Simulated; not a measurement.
# CONH5, r2SCAN: a self-consistent calculation at fixed positions

Program: an electronic-structure code (development build), plane waves with its own PAW datasets. The system is an isolated atom, molecule or cluster in a periodic box.

## Input

Lengths are in Å, energies in eV and positions fractional. Keys for the starting density, mixing and convergence are left out.

```yaml
crystal:
  lattice:
    - [9.393087, 0.0, 0.0]
    - [0.0, 11.691711, 0.0]
    - [0.0, 0.0, 9.565701]
  atoms:
    - { symbol: C, position: [0.506079657, 0.587852177, 0.487489313] }
    - { symbol: O, position: [0.436615553, 0.477734133, 0.453665436] }
    - { symbol: "N", position: [0.527771366, 0.406951694, 0.480411626] }
    - { symbol: H, position: [0.511264382, 0.594226354, 0.588552783] }
    - { symbol: H, position: [0.419008272, 0.663369961, 0.439718294] }
    - { symbol: H, position: [0.580991728, 0.593965197, 0.411447217] }
    - { symbol: H, position: [0.507862292, 0.336630039, 0.42223362] }
    - { symbol: H, position: [0.49840455, 0.375914538, 0.581845363] }
kpoints:
  mp_grid: { grid: [1, 1, 1], shift: [0.0, 0.0, 0.0] }
magnetization:
  spin_polarized: false
scf:
  occupations: { method: fixed }
  lower_state_search: "off"
hamiltonian:
  pseudopotentials: { kind: paw }
  xc: r2scan
basis:
  ecutwfc: 500
```

## Result

- Free energy: -1280.8950 eV per cell, -160.1119 eV per atom (its zero depends on the PAW datasets)
- Valence electrons: 20
- k-points at the start of the run: 1
- Spin: not polarised

Electrons near each atom are the smooth valence density's integral over a sphere (radii in Å: C 1.06, O 0.95, N 1.02, H 0.66). The spheres may overlap, only waves up to 11 Å⁻¹ are summed, and the values aren't ionic charges.

| Atom | Electrons |
|---|---|
| C 1 | 4.67 |
| O 2 | 6.28 |
| N 3 | 6.06 |
| H 4 | 1.05 |
| H 5 | 0.70 |
| H 6 | 0.98 |
| H 7 | 1.00 |
| H 8 | 0.91 |

Long-wave Fourier components of the smooth valence density, as its integral over the cell times exp(-iG·r), in electrons:

| h k l | d, Å | Re | Im |
|---|---|---|---|
| 0 1 0 | 11.692 | -16.5 | -1.10 |
| 0 0 1 | 9.566 | -18.3 | -2.94 |
| 1 0 0 | 9.393 | -18.2 | -1.16 |
| 0 1 1 | 7.404 | 15.0 | 3.57 |
| 0 1 -1 | 7.404 | 15.4 | -1.43 |
| 1 1 0 | 7.323 | 15.3 | 2.27 |
| 1 -1 0 | 7.323 | 14.8 | 0.08 |
| 1 0 1 | 6.702 | 16.2 | 3.65 |
| 1 0 -1 | 6.702 | 17.2 | -1.50 |
| 0 2 0 | 5.846 | 8.66 | 1.90 |
| 1 1 1 | 5.814 | -13.5 | -4.36 |
| 1 1 -1 | 5.814 | -14.8 | 0.05 |
| 1 -1 1 | 5.814 | -13.3 | -2.21 |
| 1 -1 -1 | 5.814 | -13.9 | 2.14 |

This state isn't known to be the ground state.
